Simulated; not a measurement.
# Au4K2, a composed functional: a self-consistent calculation at fixed positions

Program: an electronic-structure code (development build), plane waves with its own PAW datasets. The cell is a known structure type with other elements put in, at an estimated volume, with no exact symmetry. It was generated, and needn't be a real material.

## Input

Lengths are in Å, energies in eV and positions fractional. Keys for the starting density, mixing and convergence are left out.

```yaml
crystal:
  lattice:
    - [0.02168896, 4.74518881, 0.00421789]
    - [3.72298751, -2.35198742, 4.02449429]
    - [3.76296913, 2.38603331, -4.04138905]
  atoms:
    - { symbol: Au, position: [0.267753, 0.303893, 0.075122] }
    - { symbol: Au, position: [0.364972, 0.852522, 0.690916] }
    - { symbol: Au, position: [0.676351, 0.067521, 0.243923] }
    - { symbol: Au, position: [0.638232, 0.728033, 0.962784] }
    - { symbol: K, position: [0.912142, 0.694406, 0.336111] }
    - { symbol: K, position: [0.012936, 0.311166, 0.696429] }
kpoints:
  mp_grid: { grid: [5, 4, 3], shift: [0.5, 0.5, 0.5] }
magnetization:
  spin_polarized: false
scf:
  occupations: { method: fermi_dirac, width: 0.0109 }
  lower_state_search: "off"
hamiltonian:
  pseudopotentials: { kind: paw }
  xc: { exchange: slater, correlation: pbe }
basis:
  ecutwfc: 420
```

## Result

- Free energy: -54038.2407 eV per cell, -9006.3735 eV per atom (its zero depends on the PAW datasets)
- Energy extrapolated to zero smearing: -54038.2405 eV per cell
- Valence electrons: 94
- k-points at the start of the run: 30
- Spin: not polarised

Electrons near each atom are the smooth valence density's integral over a sphere (radii in Å: Au 1.40, K 1.40). The spheres may overlap, only waves up to 11 Å⁻¹ are summed, and the values aren't ionic charges.

| Atom | Electrons |
|---|---|
| Au 1 | 17.91 |
| Au 2 | 17.74 |
| Au 3 | 18.05 |
| Au 4 | 18.05 |
| K 5 | 7.92 |
| K 6 | 7.89 |

Long-wave Fourier components of the smooth valence density, as its integral over the cell times exp(-iG·r), in electrons:

| h k l | d, Å | Re | Im |
|---|---|---|---|
| 0 0 1 | 5.501 | 19.0 | -4.09 |
| 0 1 0 | 5.476 | 11.8 | 7.22 |
| 1 0 0 | 4.094 | -15.3 | 1.51 |
| 1 -1 1 | 4.087 | 26.0 | 2.83 |
| 0 1 -1 | 4.035 | 8.57 | -0.12 |
| 1 0 1 | 4.024 | 5.13 | -1.77 |
| 1 -1 0 | 3.991 | 0.05 | 20.9 |
| 0 1 1 | 3.743 | -21.6 | -7.15 |
| 1 -1 2 | 2.851 | 39.6 | 3.14 |
| 1 1 0 | 2.848 | -21.5 | -4.52 |
| 1 0 -1 | 2.843 | -22.5 | 2.67 |
| 1 -2 1 | 2.832 | 8.64 | 5.31 |
| 1 0 2 | 2.774 | -21.9 | 0.20 |
| 1 1 1 | 2.770 | 17.2 | 6.89 |

This state isn't known to be the ground state.
